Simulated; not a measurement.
# S2O10Cu2, a composed functional: a self-consistent calculation at fixed positions

Program: an electronic-structure code (development build), plane waves with its own PAW datasets. The cell is a known structure type with other elements put in, at an estimated volume. It was generated, and needn't be a real material.

## Input

Lengths are in Å, energies in eV and positions fractional. Keys for the starting density, mixing and convergence are left out.

```yaml
crystal:
  lattice:
    - [6.25028698, 0.0, 0.0]
    - [0.0, 6.25028698, 0.0]
    - [0.0, 0.0, 4.09398292]
  atoms:
    - { symbol: S, position: [0.0, 0.0, 0.5] }
    - { symbol: S, position: [0.5, 0.5, 0.5] }
    - { symbol: O, position: [0.538, 0.683, 0.285] }
    - { symbol: O, position: [0.817, 0.038, 0.285] }
    - { symbol: O, position: [0.462, 0.317, 0.285] }
    - { symbol: O, position: [0.183, 0.962, 0.285] }
    - { symbol: O, position: [0.962, 0.817, 0.715] }
    - { symbol: O, position: [0.683, 0.462, 0.715] }
    - { symbol: O, position: [0.038, 0.183, 0.715] }
    - { symbol: O, position: [0.317, 0.538, 0.715] }
    - { symbol: Cu, position: [0.0, 0.5, 0.6176] }
    - { symbol: Cu, position: [0.5, 0.0, 0.3824] }
    - { symbol: O, position: [0.0, 0.5, 0.22] }
    - { symbol: O, position: [0.5, 0.0, 0.78] }
kpoints:
  mp_grid: { grid: [3, 3, 5], shift: [0.0, 0.0, 0.5] }
magnetization:
  spin_polarized: false
scf:
  occupations: { method: fermi_dirac, width: 0.11 }
  lower_state_search: "off"
hamiltonian:
  pseudopotentials: { kind: paw }
  xc: { exchange: { rpw86: 0.5, pbe: 0.5 }, correlation: pbesol }
basis:
  ecutwfc: 420
```

## Result

- Free energy: -20810.4212 eV per cell, -1486.4587 eV per atom (its zero depends on the PAW datasets)
- Energy extrapolated to zero smearing: -20810.1018 eV per cell
- Valence electrons: 110
- k-points at the start of the run: 9
- Spin: not polarised

Electrons near each atom are the smooth valence density's integral over a sphere (radii in Å: S 1.32, O 0.95, Cu 1.40). The spheres may overlap, only waves up to 11 Å⁻¹ are summed, and the values aren't ionic charges.

| Atom | Electrons |
|---|---|
| S 1 | 10.46 |
| S 2 | 10.46 |
| O 3 | 5.93 |
| O 4 | 5.93 |
| O 5 | 5.93 |
| O 6 | 5.93 |
| O 7 | 5.93 |
| O 8 | 5.93 |
| O 9 | 5.93 |
| O 10 | 5.93 |
| Cu 11 | 19.47 |
| Cu 12 | 19.47 |
| O 13 | 5.52 |
| O 14 | 5.52 |

Long-wave Fourier components of the smooth valence density, as its integral over the cell times exp(-iG·r), in electrons:

| h k l | d, Å | Re | Im |
|---|---|---|---|
| 1 1 0 | 4.420 | -19.0 | 0.00 |
| 1 -1 0 | 4.420 | -19.0 | 0.00 |
| 0 0 1 | 4.094 | -37.3 | 0.00 |
| 0 1 1 | 3.425 | 0.00 | -21.4 |
| 0 1 -1 | 3.425 | 0.00 | 21.4 |
| 1 0 1 | 3.425 | 0.00 | 21.4 |
| 1 0 -1 | 3.425 | 0.00 | -21.4 |
| 0 2 0 | 3.125 | 46.7 | 0.00 |
| 2 0 0 | 3.125 | 46.7 | 0.00 |
| 1 1 1 | 3.003 | 12.1 | 0.00 |
| 1 1 -1 | 3.003 | 12.1 | 0.00 |
| 1 -1 1 | 3.003 | 12.1 | 0.00 |
| 1 -1 -1 | 3.003 | 12.1 | 0.00 |
| 0 2 1 | 2.484 | -21.9 | 0.00 |

This state isn't known to be the ground state.
